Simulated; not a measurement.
# C6Rb2Sc2Ag2, a composed functional: a self-consistent calculation at fixed positions

Program: an electronic-structure code (development build), plane waves with its own PAW datasets. The cell is a known structure type with other elements put in, then strained and with its atoms displaced. It was generated, and needn't be a real material.

## Input

Lengths are in Å, energies in eV and positions fractional. Keys for the starting density, mixing and convergence are left out.

```yaml
crystal:
  lattice:
    - [7.499345, 0.036339, -0.015182]
    - [0.017031, 3.522475, 0.001787]
    - [-3.334882, -0.011791, 8.445312]
  atoms:
    - { symbol: C, position: [0.085774, 0.744033, 0.859128] }
    - { symbol: C, position: [0.890555, 0.291888, 0.131773] }
    - { symbol: Rb, position: [0.75024, 0.237601, 0.734967] }
    - { symbol: Rb, position: [0.238962, 0.769255, 0.287932] }
    - { symbol: C, position: [0.424119, 0.220529, 0.121106] }
    - { symbol: C, position: [0.54316, 0.727043, 0.894107] }
    - { symbol: Sc, position: [0.694963, 0.684617, 0.16355] }
    - { symbol: Sc, position: [0.301207, 0.217805, 0.826591] }
    - { symbol: C, position: [0.745933, 0.745765, 0.412542] }
    - { symbol: C, position: [0.238721, 0.213837, 0.534749] }
    - { symbol: Ag, position: [0.0523, 0.746094, 0.600354] }
    - { symbol: Ag, position: [0.948227, 0.254905, 0.420167] }
kpoints:
  mp_grid: { grid: [3, 5, 2], shift: [0.0, 0.5, 0.0] }
magnetization:
  spin_polarized: false
scf:
  occupations: { method: gaussian, width: 0.1552 }
  lower_state_search: "off"
hamiltonian:
  pseudopotentials: { kind: paw }
  xc: { exchange: { rpw86: 0.27, b88: 0.73 }, correlation: lyp }
basis:
  ecutwfc: 420
```

## Result

- Free energy: -27583.3905 eV per cell, -2298.6159 eV per atom (its zero depends on the PAW datasets)
- Energy extrapolated to zero smearing: -27583.3213 eV per cell
- Valence electrons: 102
- k-points at the start of the run: 16
- Spin: not polarised

Electrons near each atom are the smooth valence density's integral over a sphere (radii in Å: C 1.06, Rb 1.40, Sc 1.40, Ag 1.40). The spheres may overlap, only waves up to 11 Å⁻¹ are summed, and the values aren't ionic charges.

| Atom | Electrons |
|---|---|
| C 1 | 3.28 |
| C 2 | 3.32 |
| Rb 3 | 7.50 |
| Rb 4 | 7.53 |
| C 5 | 3.20 |
| C 6 | 3.33 |
| Sc 7 | 9.89 |
| Sc 8 | 9.61 |
| C 9 | 3.44 |
| C 10 | 3.44 |
| Ag 11 | 18.57 |
| Ag 12 | 18.67 |

Long-wave Fourier components of the smooth valence density, as its integral over the cell times exp(-iG·r), in electrons:

| h k l | d, Å | Re | Im |
|---|---|---|---|
| 0 0 1 | 8.438 | -19.1 | 1.12 |
| 1 0 0 | 6.969 | 26.5 | -0.36 |
| 1 0 -1 | 6.730 | -43.3 | -0.32 |
| 1 0 1 | 4.604 | -18.3 | 3.05 |
| 1 0 -2 | 4.400 | 7.99 | 1.53 |
| 0 0 2 | 4.219 | -2.14 | 0.70 |
| 2 0 -1 | 3.745 | -20.6 | -2.08 |
| 0 1 0 | 3.522 | -1.37 | -0.20 |
| 2 0 0 | 3.485 | 1.20 | -0.53 |
| 2 0 -2 | 3.365 | 33.9 | 3.79 |
| 0 1 1 | 3.252 | -0.37 | 4.23 |
| 0 1 -1 | 3.249 | -2.18 | -2.57 |
| 1 1 0 | 3.156 | 0.71 | -5.20 |
| 1 0 2 | 3.133 | 15.0 | -0.75 |

This state isn't known to be the ground state.
